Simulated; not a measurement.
# Br2N2Ca4, PBE: a self-consistent calculation at fixed positions

Program: an electronic-structure code (development build), plane waves with its own PAW datasets. The cell is a known structure type with other elements put in, at an estimated volume. It was generated, and needn't be a real material.

## Input

Lengths are in Å, energies in eV and positions fractional. Keys for the starting density, mixing and convergence are left out.

```yaml
crystal:
  lattice:
    - [1.830594, 3.170678, 0.0]
    - [-1.830594, 3.170678, 0.0]
    - [0.0, 0.0, 20.946471]
  atoms:
    - { symbol: Br, position: [0.3333, 0.3334, 0.75] }
    - { symbol: Br, position: [0.6666, 0.6667, 0.25] }
    - { symbol: "N", position: [0.0, 0.0, 0.0] }
    - { symbol: "N", position: [0.0, 0.0, 0.5] }
    - { symbol: Ca, position: [0.3333, 0.3334, 0.0826] }
    - { symbol: Ca, position: [0.6666, 0.6667, 0.5826] }
    - { symbol: Ca, position: [0.3333, 0.3334, 0.4174] }
    - { symbol: Ca, position: [0.6667, 0.6667, 0.9174] }
kpoints:
  mp_grid: { grid: [6, 6, 1], shift: [0.0, 0.0, 0.5] }
magnetization:
  spin_polarized: false
scf:
  occupations: { method: fermi_dirac }
  lower_state_search: "off"
hamiltonian:
  pseudopotentials: { kind: paw }
  xc: pbe
basis:
  ecutwfc: 420
```

## Result

- Free energy: -13604.4711 eV per cell, -1700.5589 eV per atom (its zero depends on the PAW datasets)
- Energy extrapolated to zero smearing: -13604.3940 eV per cell
- Valence electrons: 64
- k-points at the start of the run: 20
- Spin: not polarised

Electrons near each atom are the smooth valence density's integral over a sphere (radii in Å: Br 1.40, N 1.02, Ca 1.40). The spheres may overlap, only waves up to 11 Å⁻¹ are summed, and the values aren't ionic charges.

| Atom | Electrons |
|---|---|
| Br 1 | 5.93 |
| Br 2 | 5.93 |
| N 3 | 4.48 |
| N 4 | 4.48 |
| Ca 5 | 8.34 |
| Ca 6 | 8.34 |
| Ca 7 | 8.34 |
| Ca 8 | 8.34 |

Long-wave Fourier components of the smooth valence density, as the integral over the cell of the density times exp(-iG·r), in electrons:

| h k l | d, Å | Re | Im |
|---|---|---|---|
| 0 0 2 | 10.473 | 15.6 | 0.00 |
| 0 0 4 | 5.237 | 5.91 | 0.00 |
| 0 0 6 | 3.491 | -24.5 | 0.00 |
| 0 1 0 | 3.171 | -7.53 | 0.00 |
| 1 0 0 | 3.171 | -7.52 | 0.00 |
| 1 1 0 | 3.171 | -7.52 | 0.00 |
| 0 1 1 | 3.135 | -4.66 | 0.00 |
| 0 1 -1 | 3.135 | 4.66 | 0.00 |
| 1 0 1 | 3.135 | -4.66 | 0.00 |
| 1 0 -1 | 3.135 | 4.66 | 0.00 |
| 1 1 1 | 3.135 | 4.65 | 0.00 |
| 1 1 -1 | 3.135 | -4.66 | 0.00 |
| 0 1 2 | 3.035 | 4.11 | 0.00 |
| 0 1 -2 | 3.035 | 4.11 | 0.00 |

This state isn't known to be the ground state.
